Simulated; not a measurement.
# MnFeIrNi, PBE: a self-consistent calculation at fixed positions

Program: an electronic-structure code (development build), plane waves with its own PAW datasets. The cell is a known structure type with other elements put in, at an estimated volume, with no exact symmetry. It was generated, and needn't be a real material.

## Input

Lengths are in Å, energies in eV and positions fractional. Keys for the starting density, mixing and convergence are left out.

```yaml
crystal:
  lattice:
    - [3.56820119, -0.04463261, 0.00885677]
    - [-0.13415631, 3.72557398, -0.18744044]
    - [0.00824737, 0.03869624, 3.52171218]
  atoms:
    - { symbol: Mn, position: [0.021135034, 0.002067121, 0.986648726], spin: 2.77, spin_axis: [0.0, 0.0, 1.0] }
    - { symbol: Fe, position: [0.994530929, 0.504258756, 0.48328554], spin: 2.46, spin_axis: [0.86603, 0.0, 0.5] }
    - { symbol: Ir, position: [0.486740343, 0.978580088, 0.495957135] }
    - { symbol: Ni, position: [0.502642907, 0.512055616, 0.00759387], spin: 1.23, spin_axis: [0.86603, 0.0, -0.5] }
kpoints:
  mp_grid: { grid: [5, 5, 5], shift: [0.5, 0.5, 0.5] }
magnetization:
  noncollinear: true
  spin_orbit: false
scf:
  occupations: { method: gaussian, width: 0.0538 }
hamiltonian:
  pseudopotentials: { kind: paw }
  xc: pbe
basis:
  ecutwfc: 420
```

## Result

The moments were held by a constraint that the input above leaves out: spin_locking {"lock_directions": true}.

- Free energy: -26154.2202 eV per cell, -6538.5551 eV per atom (its zero depends on the PAW datasets)
- Energy extrapolated to zero smearing: -26154.2173 eV per cell
- Valence electrons: 66
- k-points at the start of the run: 63
- Spin: spinor wavefunctions
- Total spin moment of the cell: about (1.9, 0.0, 3.2) μB

Electrons near each atom are the smooth valence density's integral over a sphere (radii in Å: Mn 1.40, Fe 1.40, Ir 1.40, Ni 1.38). The spheres may overlap, only waves up to 11 Å⁻¹ are summed, and the values aren't ionic charges. The spin moments are the program's own, under a smooth weight round each atom that overlaps its neighbours', so an atom can show some of a neighbour's spin and they needn't add up to the total.

| Atom | Electrons | Spin moment (x, y, z), μB |
|---|---|---|
| Mn 1 | 15.11 | 0.01, 0.00, 2.06 |
| Fe 2 | 16.14 | 1.67, 0.00, 0.99 |
| Ir 3 | 16.38 | 0.07, 0.00, 0.09 |
| Ni 4 | 18.20 | 0.09, 0.00, -0.01 |

Long-wave Fourier components of the smooth valence density, as its integral over the cell times exp(-iG·r), in electrons:

| h k l | d, Å | Re | Im |
|---|---|---|---|
| 0 1 0 | 3.725 | -4.13 | 2.92 |
| 1 0 0 | 3.564 | -2.29 | -1.82 |
| 0 0 1 | 3.519 | 2.17 | -1.34 |
| 1 -1 0 | 2.640 | 3.02 | -0.61 |
| 0 1 -1 | 2.610 | -1.31 | -2.88 |
| 1 1 0 | 2.515 | 3.28 | -4.33 |
| 0 1 1 | 2.510 | -0.97 | 1.68 |
| 1 0 1 | 2.508 | -5.17 | -0.19 |
| 1 0 -1 | 2.501 | -5.44 | -1.17 |
| 1 -1 1 | 2.143 | 34.1 | 1.15 |
| 1 -1 -1 | 2.082 | 33.0 | -1.27 |
| 1 1 -1 | 2.071 | 32.7 | -1.93 |
| 1 1 1 | 2.023 | 31.9 | 0.40 |
| 0 2 0 | 1.863 | 29.1 | -0.77 |
